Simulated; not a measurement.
# Pd4Sn4, r2SCAN: a self-consistent calculation at fixed positions

Program: an electronic-structure code (development build), plane waves with its own PAW datasets. The cell is a known structure type with other elements put in, then strained and with its atoms displaced. It was generated, and needn't be a real material.

## Input

Lengths are in Å, energies in eV and positions fractional. Keys for the starting density, mixing and convergence are left out.

```yaml
crystal:
  lattice:
    - [5.143436, -0.006634, 0.068571]
    - [-0.006634, 5.062679, 0.029463]
    - [0.068571, 0.029463, 5.046752]
  atoms:
    - { symbol: Pd, position: [0.082275, 0.109153, 0.115971] }
    - { symbol: Pd, position: [0.402403, 0.894721, 0.602593] }
    - { symbol: Pd, position: [0.604747, 0.420154, 0.890322] }
    - { symbol: Pd, position: [0.924196, 0.61343, 0.406739] }
    - { symbol: Sn, position: [0.391115, 0.4051, 0.406957] }
    - { symbol: Sn, position: [0.102621, 0.592545, 0.877559] }
    - { symbol: Sn, position: [0.888234, 0.095728, 0.615527] }
    - { symbol: Sn, position: [0.607592, 0.892865, 0.111516] }
kpoints:
  mp_grid: { grid: [4, 4, 4], shift: [0.5, 0.5, 0.0] }
magnetization:
  spin_polarized: false
scf:
  occupations: { method: fermi_dirac }
  lower_state_search: "off"
hamiltonian:
  pseudopotentials: { kind: paw }
  xc: r2scan
basis:
  ecutwfc: 500
```

## Result

- Free energy: -52098.8668 eV per cell, -6512.3583 eV per atom (its zero depends on the PAW datasets)
- Energy extrapolated to zero smearing: -52098.8297 eV per cell
- Valence electrons: 128
- k-points at the start of the run: 32
- Spin: not polarised

Electrons near each atom are the smooth valence density's integral over a sphere (radii in Å: Pd 1.40, Sn 1.40). The spheres may overlap, only waves up to 11 Å⁻¹ are summed, and the values aren't ionic charges.

| Atom | Electrons |
|---|---|
| Pd 1 | 17.53 |
| Pd 2 | 17.61 |
| Pd 3 | 17.59 |
| Pd 4 | 17.62 |
| Sn 5 | 12.52 |
| Sn 6 | 12.57 |
| Sn 7 | 12.53 |
| Sn 8 | 12.50 |

Long-wave Fourier components of the smooth valence density, as its integral over the cell times exp(-iG·r), in electrons:

| h k l | d, Å | Re | Im |
|---|---|---|---|
| 1 0 0 | 5.142 | 2.38 | 0.44 |
| 0 1 0 | 5.062 | -1.71 | 2.87 |
| 0 0 1 | 5.045 | -2.86 | 2.09 |
| 1 0 1 | 3.651 | -1.33 | -5.42 |
| 1 -1 0 | 3.613 | 0.57 | -1.95 |
| 1 1 0 | 3.602 | 0.59 | -5.22 |
| 0 1 1 | 3.595 | -1.49 | -11.5 |
| 1 0 -1 | 3.554 | 1.01 | 11.8 |
| 0 1 -1 | 3.553 | 0.19 | -5.20 |
| 1 1 1 | 2.970 | 8.60 | 11.6 |
| 1 -1 1 | 2.952 | 11.2 | -14.9 |
| 1 -1 -1 | 2.923 | 7.74 | 18.2 |
| 1 1 -1 | 2.895 | 7.31 | -20.0 |
| 2 0 0 | 2.571 | 23.2 | -0.51 |

This state isn't known to be the ground state.
